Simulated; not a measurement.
# SbTe2I2, a composed functional with spin-orbit coupling: a self-consistent calculation at fixed positions

Program: an electronic-structure code (development build), plane waves with its own PAW datasets. The cell is a crystal's, with a point defect. It was generated, and needn't be a real material.

## Input

Lengths are in Å, energies in eV and positions fractional. Keys for the starting density, mixing and convergence are left out.

```yaml
crystal:
  lattice:
    - [7.628955, -0.033179, -0.073132]
    - [0.34818, 5.999016, 4.034653]
    - [-1.220864, -0.968101, 3.976346]
  atoms:
    - { symbol: Sb, position: [0.760745, 0.520105, 0.644523] }
    - { symbol: Te, position: [0.100703, 0.244386, 0.910602] }
    - { symbol: Te, position: [0.920032, 0.73145, 0.091476] }
    - { symbol: I, position: [0.625918, 0.204231, 0.209913] }
    - { symbol: I, position: [0.35573, 0.791952, 0.823459] }
kpoints:
  mp_grid: { grid: [2, 2, 3], shift: [0, 0, 0] }
magnetization:
  noncollinear: true
  spin_orbit: true
scf:
  occupations: { method: fermi_dirac }
hamiltonian:
  pseudopotentials: { kind: paw_fr }
  xc:
    exchange: pbe
    correlation: pbe
    exx: { coeff: 0.214, omega: 0.186 }
basis:
  ecutwfc: 420
```

## Result

The hybrid ran on the mesh above. Its free energy and density were then corrected to a 3×3×5 mesh, by adding the change that a PBE run showed between the two meshes.

- Free energy: -35481.0141 eV per cell, -7096.2028 eV per atom (its zero depends on the PAW datasets)
- Valence electrons: 81
- k-points at the start of the run: 8
- Spin: spinor wavefunctions, with every site's spin moment under 0.01 μB

Electrons near each atom are the smooth valence density's integral over a sphere (radii in Å: Sb 1.40, Te 1.40, I 1.40). The spheres may overlap, only waves up to 11 Å⁻¹ are summed, and the values aren't ionic charges.

| Atom | Electrons |
|---|---|
| Sb 1 | 12.86 |
| Te 2 | 13.84 |
| Te 3 | 13.93 |
| I 4 | 15.00 |
| I 5 | 14.98 |

Long-wave Fourier components of the smooth valence density, as its integral over the cell times exp(-iG·r), in electrons:

| h k l | d, Å | Re | Im |
|---|---|---|---|
| 1 0 0 | 7.215 | 4.65 | 10.5 |
| 0 1 0 | 6.790 | -5.91 | 1.68 |
| 1 1 0 | 5.350 | -1.98 | -11.1 |
| 1 -1 0 | 4.619 | -11.2 | -14.2 |
| 0 1 1 | 3.974 | -2.95 | -6.41 |
| 1 0 -1 | 3.955 | -5.27 | -11.3 |
| 1 -1 -1 | 3.919 | 13.4 | 3.66 |
| 0 0 1 | 3.833 | 20.8 | 7.21 |
| 2 0 0 | 3.607 | -3.87 | -0.04 |
| 2 1 0 | 3.398 | -31.6 | -4.33 |
| 0 2 0 | 3.395 | -29.9 | -5.98 |
| 1 2 0 | 3.261 | 7.78 | 9.13 |
| 2 0 -1 | 3.192 | 22.4 | 10.8 |
| 1 1 1 | 3.163 | 28.0 | 3.41 |

This state isn't known to be the ground state.
